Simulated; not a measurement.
# O4SmClIn2, a composed functional: a self-consistent calculation at fixed positions

Program: an electronic-structure code (development build), plane waves with its own PAW datasets. The cell is a known structure type with other elements put in, at an estimated volume. It was generated, and needn't be a real material.

## Input

Lengths are in Å, energies in eV and positions fractional. Keys for the starting density, mixing and convergence are left out.

```yaml
crystal:
  lattice:
    - [3.74238, 0.0, 0.0]
    - [0.0, 3.74238, 0.0]
    - [0.0, 0.0, 8.616563]
  atoms:
    - { symbol: O, position: [0.5, 0.0, 0.839] }
    - { symbol: O, position: [0.0, 0.5, 0.839] }
    - { symbol: O, position: [0.5, 0.0, 0.161] }
    - { symbol: O, position: [0.0, 0.5, 0.161] }
    - { symbol: Sm, position: [0.0, 0.0, 0.0] }
    - { symbol: Cl, position: [0.0, 0.0, 0.5] }
    - { symbol: In, position: [0.5, 0.5, 0.7166] }
    - { symbol: In, position: [0.5, 0.5, 0.2834] }
kpoints:
  mp_grid: { grid: [5, 5, 2], shift: [0.0, 0.0, 0.5] }
magnetization:
  spin_polarized: false
scf:
  occupations: { method: fermi_dirac, width: 0.0409 }
  lower_state_search: "off"
hamiltonian:
  pseudopotentials: { kind: paw }
  xc: { exchange: rpbe, correlation: lyp }
basis:
  ecutwfc: 420
```

## Result

- Free energy: -22816.9160 eV per cell, -2852.1145 eV per atom (its zero depends on the PAW datasets)
- Energy extrapolated to zero smearing: -22816.8531 eV per cell
- Valence electrons: 73
- k-points at the start of the run: 6
- Spin: not polarised

Electrons near each atom are the smooth valence density's integral over a sphere (radii in Å: O 0.95, Sm 1.40, Cl 1.28, In 1.40). The spheres may overlap, only waves up to 11 Å⁻¹ are summed, and the values aren't ionic charges.

| Atom | Electrons |
|---|---|
| O 1 | 5.73 |
| O 2 | 5.73 |
| O 3 | 5.73 |
| O 4 | 5.73 |
| Sm 5 | 13.85 |
| Cl 6 | 6.18 |
| In 7 | 11.49 |
| In 8 | 11.49 |

Long-wave Fourier components of the smooth valence density, as its integral over the cell times exp(-iG·r), in electrons:

| h k l | d, Å | Re | Im |
|---|---|---|---|
| 0 0 1 | 8.617 | 15.5 | 0.00 |
| 0 0 2 | 4.308 | -10.4 | 0.00 |
| 0 1 0 | 3.742 | -2.59 | 0.00 |
| 1 0 0 | 3.742 | -2.59 | 0.00 |
| 0 1 1 | 3.433 | 9.09 | 0.00 |
| 0 1 -1 | 3.433 | 9.09 | 0.00 |
| 1 0 1 | 3.433 | 9.09 | 0.00 |
| 1 0 -1 | 3.433 | 9.09 | 0.00 |
| 0 0 3 | 2.872 | -4.16 | 0.00 |
| 0 1 2 | 2.825 | 24.4 | 0.00 |
| 0 1 -2 | 2.825 | 24.4 | 0.00 |
| 1 0 2 | 2.825 | 24.4 | 0.00 |
| 1 0 -2 | 2.825 | 24.4 | 0.00 |
| 1 1 0 | 2.646 | 7.18 | 0.00 |

A later search on this cell and these settings reached a state 7.8 meV per atom lower, so the state above isn't the ground state.
